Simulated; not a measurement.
# CoO6VSr2, PBE +U: a self-consistent calculation at fixed positions

Program: an electronic-structure code (development build), plane waves with its own PAW datasets. The cell is a known structure type with other elements put in, at an estimated volume. It was generated, and needn't be a real material.

## Input

Lengths are in Å, energies in eV and positions fractional. Keys for the starting density, mixing and convergence are left out.

```yaml
crystal:
  lattice:
    - [0.0, 3.967022, 3.967022]
    - [3.967022, 0.0, 3.967022]
    - [3.967022, 3.967022, 0.0]
  atoms:
    - { symbol: Co, position: [0.0, 0.0, 0.0] }
    - { symbol: O, position: [0.75, 0.25, 0.25] }
    - { symbol: O, position: [0.25, 0.75, 0.25] }
    - { symbol: O, position: [0.25, 0.75, 0.75] }
    - { symbol: O, position: [0.75, 0.25, 0.75] }
    - { symbol: O, position: [0.25, 0.25, 0.75] }
    - { symbol: O, position: [0.75, 0.75, 0.25] }
    - { symbol: V, position: [0.5, 0.5, 0.5] }
    - { symbol: Sr, position: [0.25, 0.25, 0.25] }
    - { symbol: Sr, position: [0.75, 0.75, 0.75] }
kpoints:
  mp_grid: { grid: [4, 4, 4], shift: [0.0, 0.0, 0.0] }
magnetization:
  spin_polarized: true
scf:
  occupations: { method: fermi_dirac }
hamiltonian:
  pseudopotentials: { kind: paw }
  xc: pbe
  hubbard:
    projectors: all-electron-ortho-atomic
    sites:
      - { species: Co, l: d, u_eff: 6.96 }
      - { species: V, l: d, u_eff: 2.22 }
    double_counting: amf
basis:
  ecutwfc: 420
```

## Result

- Free energy: -18542.7575 eV per cell, -1854.2758 eV per atom (its zero depends on the PAW datasets)
- Energy extrapolated to zero smearing: -18542.7559 eV per cell
- Valence electrons: 86
- k-points at the start of the run: 36 (the crystal's symmetry wasn't imposed)
- Spin: collinear, with every site's spin moment under 0.01 μB

Electrons near each atom are the smooth valence density's integral over a sphere (radii in Å: Co 1.39, O 0.95, V 1.40, Sr 1.40). The spheres may overlap, only waves up to 11 Å⁻¹ are summed, and the values aren't ionic charges.

| Atom | Electrons |
|---|---|
| Co 1 | 16.94 |
| O 2 | 5.65 |
| O 3 | 5.65 |
| O 4 | 5.65 |
| O 5 | 5.65 |
| O 6 | 5.65 |
| O 7 | 5.65 |
| V 8 | 12.83 |
| Sr 9 | 8.01 |
| Sr 10 | 8.01 |

Long-wave Fourier components of the smooth valence density, as its integral over the cell times exp(-iG·r), in electrons:

| h k l | d, Å | Re | Im |
|---|---|---|---|
| 0 1 0 | 4.581 | 4.18 | 0.00 |
| 1 0 0 | 4.581 | 4.18 | 0.00 |
| 0 0 1 | 4.581 | 4.17 | 0.00 |
| 1 1 1 | 4.581 | 4.18 | 0.00 |
| 1 1 0 | 3.967 | 21.4 | 0.00 |
| 0 1 1 | 3.967 | 21.4 | 0.00 |
| 1 0 1 | 3.967 | 21.4 | 0.00 |
| 1 -1 0 | 2.805 | 19.5 | 0.00 |
| 0 1 -1 | 2.805 | 19.4 | 0.00 |
| 1 0 -1 | 2.805 | 19.4 | 0.00 |
| 1 2 1 | 2.805 | 19.5 | 0.00 |
| 2 1 1 | 2.805 | 19.5 | 0.00 |
| 1 1 2 | 2.805 | 19.4 | 0.00 |
| 0 2 1 | 2.392 | 4.08 | 0.00 |

This state isn't known to be the ground state.
